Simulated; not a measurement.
# Tm2Se2, PBE +U: a self-consistent calculation at fixed positions

Program: an electronic-structure code (development build), plane waves with its own PAW datasets. The cell is a known structure type with other elements put in, at an estimated volume. It was generated, and needn't be a real material.

## Input

Lengths are in Å, energies in eV and positions fractional. Keys for the starting density, mixing and convergence are left out.

```yaml
crystal:
  lattice:
    - [5.88627781, 2.9431389, 2.9431389]
    - [2.9431389, 5.88627781, 2.9431389]
    - [2.9431389, 2.9431389, 5.88627781]
  atoms:
    - { symbol: Tm, position: [0.0, 0.0, 0.0], spin: 1.0 }
    - { symbol: Tm, position: [0.5, 0.5, 0.5], spin: 1.0 }
    - { symbol: Se, position: [0.25, 0.25, 0.25] }
    - { symbol: Se, position: [0.75, 0.75, 0.75] }
kpoints:
  mp_grid: { grid: [5, 5, 5], shift: [0.5, 0.5, 0.5] }
magnetization:
  spin_polarized: true
scf:
  occupations: { method: gaussian, width: 0.0231 }
hamiltonian:
  pseudopotentials: { kind: paw }
  xc: pbe
  hubbard:
    projectors: all-electron-ortho-atomic
    sites: [{ species: Tm, l: f, u_eff: 3.36 }]
basis:
  ecutwfc: 420
```

## Result

- Free energy: -36768.4180 eV per cell, -9192.1045 eV per atom (its zero depends on the PAW datasets)
- Energy extrapolated to zero smearing: -36768.4178 eV per cell
- Valence electrons: 78
- k-points at the start of the run: 63 (the crystal's symmetry wasn't imposed)
- Spin: collinear
- Total spin moment of the cell: about 2.0 μB

Electrons near each atom are the smooth valence density's integral over a sphere (radii in Å: Tm 1.40, Se 1.40). The spheres may overlap, only waves up to 11 Å⁻¹ are summed, and the values aren't ionic charges. The spin moments are the program's own, from other spheres that don't overlap.

| Atom | Electrons | Spin moment, μB |
|---|---|---|
| Tm 1 | 20.94 | 1.04 |
| Tm 2 | 20.94 | 1.04 |
| Se 3 | 15.21 | 0.00 |
| Se 4 | 15.21 | 0.00 |

Long-wave Fourier components of the smooth valence density, as its integral over the cell times exp(-iG·r), in electrons:

| h k l | d, Å | Re | Im |
|---|---|---|---|
| 1 1 0 | 3.398 | 10.2 | 0.00 |
| 1 0 1 | 3.398 | 10.2 | 0.00 |
| 0 1 1 | 3.398 | 10.2 | 0.00 |
| 2 2 2 | 3.398 | 10.2 | 0.00 |
| 1 1 2 | 2.943 | 53.0 | 0.00 |
| 1 2 1 | 2.943 | 53.0 | 0.00 |
| 2 1 1 | 2.943 | 53.0 | 0.00 |
| 1 0 -1 | 2.081 | 40.5 | 0.00 |
| 0 1 -1 | 2.081 | 40.5 | 0.00 |
| 1 -1 0 | 2.081 | 40.5 | 0.00 |
| 3 3 2 | 2.081 | 40.5 | 0.00 |
| 3 2 3 | 2.081 | 40.6 | 0.00 |
| 2 3 3 | 2.081 | 40.6 | 0.00 |
| 0 0 2 | 1.775 | 7.09 | 0.00 |

This state isn't known to be the ground state. An open f shell has many self-consistent states, and a run often ends in a higher one.
